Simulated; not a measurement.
# AgBiCa3, a composed functional: a self-consistent calculation at fixed positions

Program: an electronic-structure code (development build), plane waves with its own PAW datasets. The cell is a known structure type with other elements put in, at an estimated volume. It was generated, and needn't be a real material.

## Input

Lengths are in Å, energies in eV and positions fractional. Keys for the starting density, mixing and convergence are left out.

```yaml
crystal:
  lattice:
    - [5.070865, 0.0, 0.0]
    - [0.0, 5.070865, 0.0]
    - [0.0, 0.0, 5.070865]
  atoms:
    - { symbol: Ag, position: [0.5, 0.5, 0.5] }
    - { symbol: Bi, position: [0.0, 0.0, 0.0] }
    - { symbol: Ca, position: [0.0, 0.5, 0.5] }
    - { symbol: Ca, position: [0.5, 0.0, 0.5] }
    - { symbol: Ca, position: [0.5, 0.5, 0.0] }
kpoints:
  mp_grid: { grid: [2, 2, 2], shift: [0, 0, 0] }
magnetization:
  spin_polarized: false
scf:
  occupations: { method: fermi_dirac, width: 0.0103 }
hamiltonian:
  pseudopotentials: { kind: paw }
  xc: { preset: r2scan0, exx: 0.132 }
basis:
  ecutwfc: 500
```

## Result

The hybrid ran on the mesh above. Its free energy and density were then corrected to a 4×4×4 mesh, by adding the change that an r2SCAN run showed between the two meshes.

- Free energy: -25477.5646 eV per cell, -5095.5129 eV per atom (its zero depends on the PAW datasets)
- Valence electrons: 64
- k-points at the start of the run: 4
- Spin: not polarised

Electrons near each atom are the smooth valence density's integral over a sphere (radii in Å: Ag 1.40, Bi 1.40, Ca 1.40). The spheres may overlap, only waves up to 11 Å⁻¹ are summed, and the values aren't ionic charges.

| Atom | Electrons |
|---|---|
| Ag 1 | 18.66 |
| Bi 2 | 12.92 |
| Ca 3 | 8.65 |
| Ca 4 | 8.65 |
| Ca 5 | 8.65 |

Long-wave Fourier components of the smooth valence density, as its integral over the cell times exp(-iG·r), in electrons:

| h k l | d, Å | Re | Im |
|---|---|---|---|
| 0 0 1 | 5.071 | -12.3 | 0.00 |
| 0 1 0 | 5.071 | -12.3 | 0.00 |
| 1 0 0 | 5.071 | -12.3 | 0.00 |
| 0 1 1 | 3.586 | 17.3 | 0.00 |
| 0 1 -1 | 3.586 | 17.3 | 0.00 |
| 1 0 1 | 3.586 | 17.3 | 0.00 |
| 1 0 -1 | 3.586 | 17.3 | 0.00 |
| 1 1 0 | 3.586 | 17.3 | 0.00 |
| 1 -1 0 | 3.586 | 17.3 | 0.00 |
| 1 1 1 | 2.928 | 11.7 | 0.00 |
| 1 1 -1 | 2.928 | 11.7 | 0.00 |
| 1 -1 1 | 2.928 | 11.7 | 0.00 |
| 1 -1 -1 | 2.928 | 11.7 | 0.00 |
| 0 0 2 | 2.535 | 31.6 | 0.00 |

This state isn't known to be the ground state.
